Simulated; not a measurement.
# H6Cs2BeTi, a composed functional: a self-consistent calculation at fixed positions

Program: an electronic-structure code (development build), plane waves with its own PAW datasets. The cell is a crystal's, with a point defect. It was generated, and needn't be a real material.

## Input

Lengths are in Å, energies in eV and positions fractional. Keys for the starting density, mixing and convergence are left out.

```yaml
crystal:
  lattice:
    - [5.350937, 0.026013, -0.220867]
    - [0.030295, 6.168855, 0.079998]
    - [-2.864367, 0.088218, 7.839141]
  atoms:
    - { symbol: H, position: [0.913677, 0.25406, 0.640037] }
    - { symbol: H, position: [0.094545, 0.74598, 0.359688] }
    - { symbol: Cs, position: [0.186524, 0.750208, 0.775164] }
    - { symbol: Cs, position: [0.816964, 0.25104, 0.228277] }
    - { symbol: H, position: [0.697597, 0.451039, 0.829432] }
    - { symbol: H, position: [0.304846, 0.954269, 0.17251] }
    - { symbol: H, position: [0.3021, 0.543415, 0.172357] }
    - { symbol: H, position: [0.695344, 0.046482, 0.831271] }
    - { symbol: Be, position: [0.754347, 0.252341, 0.753688] }
    - { symbol: Ti, position: [0.239163, 0.745683, 0.242312] }
kpoints:
  mp_grid: { grid: [2, 2, 1], shift: [0, 0, 0] }
magnetization:
  spin_polarized: false
scf:
  occupations: { method: cold, width: 0.0104 }
hamiltonian:
  pseudopotentials: { kind: paw }
  xc: { exchange: pbe, correlation: pbe, exx: { coeff: 0.231 } }
total_charge: -2
basis:
  ecutwfc: 420
```

## Result

The hybrid ran on the mesh above. Its free energy and density were then corrected to a 4×3×3 mesh, by adding the change that a PBE run showed between the two meshes.

- Free energy: -14026.4896 eV per cell, -1402.6490 eV per atom (its zero depends on the PAW datasets)
- Valence electrons: 40
- k-points at the start of the run: 4
- Spin: not polarised

Electrons near each atom are the smooth valence density's integral over a sphere (radii in Å: H 0.66, Cs 1.40, Be 1.31, Ti 1.40). The spheres may overlap, only waves up to 11 Å⁻¹ are summed, and the values aren't ionic charges.

| Atom | Electrons |
|---|---|
| H 1 | 0.66 |
| H 2 | 0.81 |
| Cs 3 | 6.72 |
| Cs 4 | 6.73 |
| H 5 | 0.68 |
| H 6 | 0.79 |
| H 7 | 0.81 |
| H 8 | 0.66 |
| Be 9 | 2.05 |
| Ti 10 | 11.54 |

Long-wave Fourier components of the smooth valence density, as its integral over the cell times exp(-iG·r), in electrons:

| h k l | d, Å | Re | Im |
|---|---|---|---|
| 0 0 1 | 7.712 | 3.26 | -9.35 |
| 0 1 0 | 6.167 | -0.39 | 8.84 |
| 1 0 -1 | 5.155 | 3.67 | 0.27 |
| 1 0 0 | 4.949 | 5.45 | -8.35 |
| 0 1 1 | 4.880 | 2.25 | 0.91 |
| 0 1 -1 | 4.755 | -2.28 | 0.33 |
| 1 1 -1 | 3.959 | 3.35 | 7.61 |
| 1 -1 -1 | 3.952 | -3.85 | -7.63 |
| 1 1 0 | 3.896 | 19.5 | 0.70 |
| 0 0 2 | 3.856 | -20.1 | -0.65 |
| 1 0 -2 | 3.833 | -3.20 | 7.63 |
| 1 -1 0 | 3.825 | -19.3 | -0.31 |
| 1 0 1 | 3.589 | -6.02 | -0.85 |
| 0 1 2 | 3.309 | -1.79 | -6.93 |

This state isn't known to be the ground state.
